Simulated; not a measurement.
# SrFeO2, a composed functional: a self-consistent calculation at fixed positions

Program: an electronic-structure code (development build), plane waves with its own PAW datasets. The cell is strained, with displaced atoms. It was generated, and needn't be a real material.

## Input

Lengths are in Å, energies in eV and positions fractional. Keys for the starting density, mixing and convergence are left out.

```yaml
crystal:
  lattice:
    - [3.963377, 0.007465, -0.046293]
    - [0.007465, 4.123118, 0.105597]
    - [-0.040304, 0.091938, 3.506548]
  atoms:
    - { symbol: Sr, position: [0.443118, 0.582162, 0.561623], spin: 0.0 }
    - { symbol: Fe, position: [0.065301, 0.96142, 0.033269], spin: 4.0 }
    - { symbol: O, position: [0.516123, 0.038836, 0.000129], spin: 0.0 }
    - { symbol: O, position: [0.0616, 0.455142, 0.990017], spin: 0.0 }
kpoints:
  mp_grid: { grid: [3, 3, 3], shift: [0, 0, 0] }
magnetization:
  spin_polarized: true
scf:
  occupations: { method: methfessel_paxton, width: 0.026 }
hamiltonian:
  pseudopotentials: { kind: paw }
  xc: { exchange: pbe, correlation: pbe, exx: { coeff: 0.167 } }
basis:
  ecutwfc: 420
```

## Result

The hybrid ran on the mesh above. Its free energy and density were then corrected to a 5×5×5 mesh, by adding the change that a PBE run showed between the two meshes.

- Free energy: -9161.6057 eV per cell, -2290.4014 eV per atom (its zero depends on the PAW datasets)
- Valence electrons: 38
- k-points at the start of the run: 14
- Spin: collinear
- Total spin moment of the cell: about 4.2 μB

Electrons near each atom are the smooth valence density's integral over a sphere (radii in Å: Sr 1.40, Fe 1.40, O 0.95). The spheres may overlap, only waves up to 11 Å⁻¹ are summed, and the values aren't ionic charges. The spin moments are the program's own, from other spheres that don't overlap.

| Atom | Electrons | Spin moment, μB |
|---|---|---|
| Sr 1 | 8.25 | 0.00 |
| Fe 2 | 15.76 | 3.20 |
| O 3 | 5.72 | 0.19 |
| O 4 | 5.72 | 0.17 |

Long-wave Fourier components of the smooth valence density, as its integral over the cell times exp(-iG·r), in electrons:

| h k l | d, Å | Re | Im |
|---|---|---|---|
| 0 1 0 | 4.119 | 7.09 | 3.50 |
| 1 0 0 | 3.963 | 5.59 | -8.75 |
| 0 0 1 | 3.502 | 16.7 | -0.12 |
| 1 1 0 | 2.862 | 6.66 | -0.63 |
| 1 -1 0 | 2.849 | 3.65 | -1.22 |
| 0 1 1 | 2.739 | 13.4 | -5.35 |
| 1 0 -1 | 2.655 | 12.8 | -0.82 |
| 0 1 -1 | 2.602 | 13.1 | 2.16 |
| 1 0 1 | 2.594 | 12.0 | -6.98 |
| 1 -1 -1 | 2.269 | 1.34 | -5.10 |
| 1 1 1 | 2.237 | -0.73 | -0.52 |
| 1 1 -1 | 2.196 | -0.25 | 1.51 |
| 1 -1 1 | 2.155 | -2.67 | -6.70 |
| 0 2 0 | 2.059 | 14.4 | 2.18 |

This state isn't known to be the ground state.
